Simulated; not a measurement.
# Pd2As, r2SCAN: a self-consistent calculation at fixed positions

Program: an electronic-structure code (development build), plane waves with its own PAW datasets. The cell is a known structure type with other elements put in, then strained and with its atoms displaced. It was generated, and needn't be a real material.

## Input

Lengths are in Å, energies in eV and positions fractional. Keys for the starting density, mixing and convergence are left out.

```yaml
crystal:
  lattice:
    - [-0.008334, 2.776109, 2.767175]
    - [2.764121, -0.005007, 2.763847]
    - [2.767229, 2.775889, -0.008114]
  atoms:
    - { symbol: Pd, position: [0.276139, 0.294903, 0.207849] }
    - { symbol: Pd, position: [0.736385, 0.789289, 0.773422] }
    - { symbol: As, position: [0.008495, 0.989724, 0.98143] }
kpoints:
  mp_grid: { grid: [6, 6, 6], shift: [0.0, 0.0, 0.0] }
magnetization:
  spin_polarized: false
scf:
  occupations: { method: tetrahedron }
  lower_state_search: "off"
hamiltonian:
  pseudopotentials: { kind: paw }
  xc: r2scan
basis:
  ecutwfc: 500
```

## Result

- Free energy: -18835.5634 eV per cell, -6278.5211 eV per atom (its zero depends on the PAW datasets)
- Valence electrons: 51
- k-points at the start of the run: 112
- Spin: not polarised

Electrons near each atom are the smooth valence density's integral over a sphere (radii in Å: Pd 1.40, As 1.40). The spheres may overlap, only waves up to 11 Å⁻¹ are summed, and the values aren't ionic charges.

| Atom | Electrons |
|---|---|
| Pd 1 | 17.88 |
| Pd 2 | 17.91 |
| As 3 | 15.19 |

Long-wave Fourier components of the smooth valence density, as the integral over the cell of the density times exp(-iG·r), in electrons:

| h k l | d, Å | Re | Im |
|---|---|---|---|
| 1 0 0 | 3.206 | 7.37 | -0.44 |
| 0 0 1 | 3.206 | 15.4 | 1.51 |
| 0 1 0 | 3.201 | 9.99 | 0.78 |
| 1 1 1 | 3.193 | 8.81 | 1.71 |
| 1 0 1 | 2.779 | -12.3 | 0.18 |
| 0 1 1 | 2.770 | -11.6 | 6.14 |
| 1 1 0 | 2.769 | -11.1 | 6.61 |
| 1 -1 0 | 1.964 | 20.9 | 2.38 |
| 0 1 -1 | 1.963 | 20.3 | -4.83 |
| 1 0 -1 | 1.962 | 20.4 | -2.52 |
| 2 1 1 | 1.960 | 20.7 | -3.51 |
| 1 1 2 | 1.960 | 20.4 | -0.87 |
| 1 2 1 | 1.954 | 19.3 | -5.65 |
| 1 -1 1 | 1.676 | 6.84 | 0.28 |

This state isn't known to be the ground state.
